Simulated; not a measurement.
# TaC2, Hartree-Fock: a self-consistent calculation at fixed positions

Program: an electronic-structure code (development build), plane waves with its own PAW datasets. The cell is a known structure type with other elements put in, at an estimated volume. It was generated, and needn't be a real material.

## Input

Lengths are in Å, energies in eV and positions fractional. Keys for the starting density, mixing and convergence are left out.

```yaml
crystal:
  lattice:
    - [0.0, 3.300947, 0.0]
    - [3.300947, 0.0, 0.0]
    - [1.650473, 1.650473, -2.777586]
  atoms:
    - { symbol: Ta, position: [0.0, 0.0, 0.0] }
    - { symbol: C, position: [0.3951, 0.3951, 0.2098] }
    - { symbol: C, position: [0.6049, 0.6049, 0.7902] }
kpoints:
  mp_grid: { grid: [4, 4, 4], shift: [0, 0, 0] }
magnetization:
  spin_polarized: false
scf:
  occupations: { method: gaussian, width: 0.06 }
hamiltonian:
  pseudopotentials: { kind: paw }
  xc: hf
basis:
  ecutwfc: 420
```

## Result

The hybrid ran on the mesh above. Its free energy and density were then corrected to a 6×6×6 mesh, by adding the change that a PBE run showed between the two meshes.

- Free energy: -10292.4532 eV per cell, -3430.8177 eV per atom (its zero depends on the PAW datasets)
- Valence electrons: 21
- k-points at the start of the run: 13
- Spin: not polarised

Electrons near each atom are the smooth valence density's integral over a sphere (radii in Å: Ta 1.40, C 1.06). The spheres may overlap, only waves up to 11 Å⁻¹ are summed, and the values aren't ionic charges.

| Atom | Electrons |
|---|---|
| Ta 1 | 11.21 |
| C 2 | 4.84 |
| C 3 | 4.84 |

Long-wave Fourier components of the smooth valence density, as its integral over the cell times exp(-iG·r), in electrons:

| h k l | d, Å | Re | Im |
|---|---|---|---|
| 1 0 1 | 2.838 | 2.47 | 0.00 |
| 0 1 0 | 2.838 | 2.47 | 0.00 |
| 0 1 1 | 2.838 | 2.47 | 0.00 |
| 1 0 0 | 2.838 | 2.47 | 0.00 |
| 0 0 1 | 2.778 | 6.67 | 0.00 |
| 1 -1 0 | 2.334 | 8.04 | 0.00 |
| 1 1 1 | 2.334 | 8.04 | 0.00 |
| 1 -1 1 | 1.787 | 3.14 | 0.00 |
| 1 1 2 | 1.787 | 3.14 | 0.00 |
| 1 -1 -1 | 1.787 | 3.14 | 0.00 |
| 1 1 0 | 1.787 | 3.14 | 0.00 |
| 0 2 1 | 1.651 | 3.77 | 0.00 |
| 2 0 1 | 1.651 | 3.77 | 0.00 |
| 1 0 2 | 1.615 | 2.32 | 0.00 |

A later search on this cell and these settings reached a state 63 meV per atom lower, so the state above isn't the ground state.
